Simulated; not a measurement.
# F6CdTi, r2SCAN: a self-consistent calculation at fixed positions

Program: an electronic-structure code (development build), plane waves with its own PAW datasets. The cell is strained, with displaced atoms. It was generated, and needn't be a real material.

## Input

Lengths are in Å, energies in eV and positions fractional. Keys for the starting density, mixing and convergence are left out.

```yaml
crystal:
  lattice:
    - [5.340275, -0.06674, 0.231108]
    - [-2.727936, 4.457663, -0.141397]
    - [-2.48546, 1.481801, 4.534946]
  atoms:
    - { symbol: F, position: [0.42245, 0.977329, 0.232988] }
    - { symbol: F, position: [0.994913, 0.145209, 0.233165] }
    - { symbol: F, position: [0.758178, 0.577511, 0.208567] }
    - { symbol: F, position: [0.591186, 0.024308, 0.785389] }
    - { symbol: F, position: [0.910346, 0.741128, 0.76831] }
    - { symbol: F, position: [0.163676, 0.339152, 0.745212] }
    - { symbol: Cd, position: [0.945471, 0.917949, 0.055089] }
    - { symbol: Ti, position: [0.505984, 0.519598, 0.479877] }
kpoints:
  mp_grid: { grid: [4, 4, 4], shift: [0.5, 0.5, 0.0] }
magnetization:
  spin_polarized: false
scf:
  occupations: { method: fermi_dirac }
  lower_state_search: "off"
hamiltonian:
  pseudopotentials: { kind: paw }
  xc: r2scan
basis:
  ecutwfc: 500
```

## Result

- Free energy: -15623.7740 eV per cell, -1952.9718 eV per atom (its zero depends on the PAW datasets)
- Energy extrapolated to zero smearing: -15623.7166 eV per cell
- Valence electrons: 74
- k-points at the start of the run: 32
- Spin: not polarised

Electrons near each atom are the smooth valence density's integral over a sphere (radii in Å: F 0.96, Cd 1.40, Ti 1.40). The spheres may overlap, only waves up to 11 Å⁻¹ are summed, and the values aren't ionic charges.

| Atom | Electrons |
|---|---|
| F 1 | 6.65 |
| F 2 | 6.90 |
| F 3 | 7.23 |
| F 4 | 6.71 |
| F 5 | 6.69 |
| F 6 | 6.66 |
| Cd 7 | 21.51 |
| Ti 8 | 10.07 |

Long-wave Fourier components of the smooth valence density, as the integral over the cell of the density times exp(-iG·r), in electrons:

| h k l | d, Å | Re | Im |
|---|---|---|---|
| 0 0 1 | 4.646 | 11.4 | -6.44 |
| 1 0 0 | 4.382 | 10.7 | 10.6 |
| 1 -1 -1 | 4.278 | 11.7 | 1.76 |
| 0 1 0 | 4.228 | 12.5 | 7.63 |
| 1 -1 0 | 3.997 | 23.9 | -1.92 |
| 0 1 1 | 3.718 | 22.7 | 1.24 |
| 1 0 -1 | 3.675 | 16.9 | 8.49 |
| 1 0 1 | 2.854 | 21.0 | 4.66 |
| 0 1 -1 | 2.750 | 16.5 | 10.7 |
| 1 -1 -2 | 2.679 | 17.9 | 6.94 |
| 2 -1 -1 | 2.662 | 3.84 | 4.21 |
| 1 -2 -1 | 2.607 | 6.46 | 1.69 |
| 1 1 0 | 2.553 | -1.01 | 4.33 |
| 1 -1 1 | 2.475 | -0.38 | -8.24 |

This state isn't known to be the ground state.
